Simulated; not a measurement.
# Eu3Sn4Ni4, PBE: a self-consistent calculation at fixed positions

Program: an electronic-structure code (development build), plane waves with its own PAW datasets. The cell is a known structure type with other elements put in, then strained and with its atoms displaced. It was generated, and needn't be a real material.

## Input

Lengths are in Å, energies in eV and positions fractional. Keys for the starting density, mixing and convergence are left out.

```yaml
crystal:
  lattice:
    - [-4.092707, 4.199636, 4.144535]
    - [4.149879, -4.064091, 4.066162]
    - [3.962026, 3.93341, -4.008989]
  atoms:
    - { symbol: Eu, position: [0.025782, 0.50601, 0.510124] }
    - { symbol: Eu, position: [0.51627, 0.016934, 0.510475] }
    - { symbol: Eu, position: [0.529961, 0.512886, 0.017415] }
    - { symbol: Sn, position: [0.586455, 0.587378, 0.575845] }
    - { symbol: Sn, position: [0.426857, 0.998512, 0.992907] }
    - { symbol: Sn, position: [0.991701, 0.99529, 0.42541] }
    - { symbol: Sn, position: [0.010163, 0.415092, 0.003086] }
    - { symbol: Ni, position: [0.23997, 0.234469, 0.239735] }
    - { symbol: Ni, position: [0.742885, 0.99551, 0.999773] }
    - { symbol: Ni, position: [0.992176, 0.004709, 0.763426] }
    - { symbol: Ni, position: [0.99029, 0.751331, 0.005027] }
kpoints:
  mp_grid: { grid: [3, 3, 3], shift: [0.5, 0.0, 0.0] }
magnetization:
  spin_polarized: false
scf:
  occupations: { method: fermi_dirac }
  lower_state_search: "off"
hamiltonian:
  pseudopotentials: { kind: paw }
  xc: pbe
basis:
  ecutwfc: 420
```

## Result

- Free energy: -73738.5203 eV per cell, -6703.5018 eV per atom (its zero depends on the PAW datasets)
- Energy extrapolated to zero smearing: -73737.1253 eV per cell
- Valence electrons: 179
- k-points at the start of the run: 14
- Spin: not polarised

Electrons near each atom are the smooth valence density's integral over a sphere (radii in Å: Eu 1.40, Sn 1.40, Ni 1.38). The spheres may overlap, only waves up to 11 Å⁻¹ are summed, and the values aren't ionic charges.

| Atom | Electrons |
|---|---|
| Eu 1 | 14.67 |
| Eu 2 | 14.66 |
| Eu 3 | 14.69 |
| Sn 4 | 12.25 |
| Sn 5 | 12.36 |
| Sn 6 | 12.31 |
| Sn 7 | 12.27 |
| Ni 8 | 17.41 |
| Ni 9 | 17.55 |
| Ni 10 | 17.54 |
| Ni 11 | 17.40 |

Long-wave Fourier components of the smooth valence density, as its integral over the cell times exp(-iG·r), in electrons:

| h k l | d, Å | Re | Im |
|---|---|---|---|
| 1 0 0 | 5.874 | 22.4 | 4.41 |
| 1 -1 0 | 5.835 | 23.2 | 2.80 |
| 0 1 0 | 5.811 | 24.2 | 0.86 |
| 1 0 -1 | 5.726 | 22.6 | 2.33 |
| 0 1 -1 | 5.680 | 22.5 | -0.90 |
| 0 0 1 | 5.649 | 24.1 | 0.13 |
| 1 1 -1 | 4.103 | 0.23 | -4.50 |
| 1 -1 1 | 4.063 | 0.96 | -4.71 |
| 1 -1 -1 | 4.054 | 5.14 | 1.55 |
| 2 -1 0 | 3.389 | -8.04 | -4.80 |
| 2 0 -1 | 3.378 | -8.32 | -11.9 |
| 1 1 0 | 3.374 | -15.2 | 12.9 |
| 2 -1 -1 | 3.357 | -6.08 | -14.6 |
| 1 -2 0 | 3.353 | -11.6 | 10.6 |

This state isn't known to be the ground state.
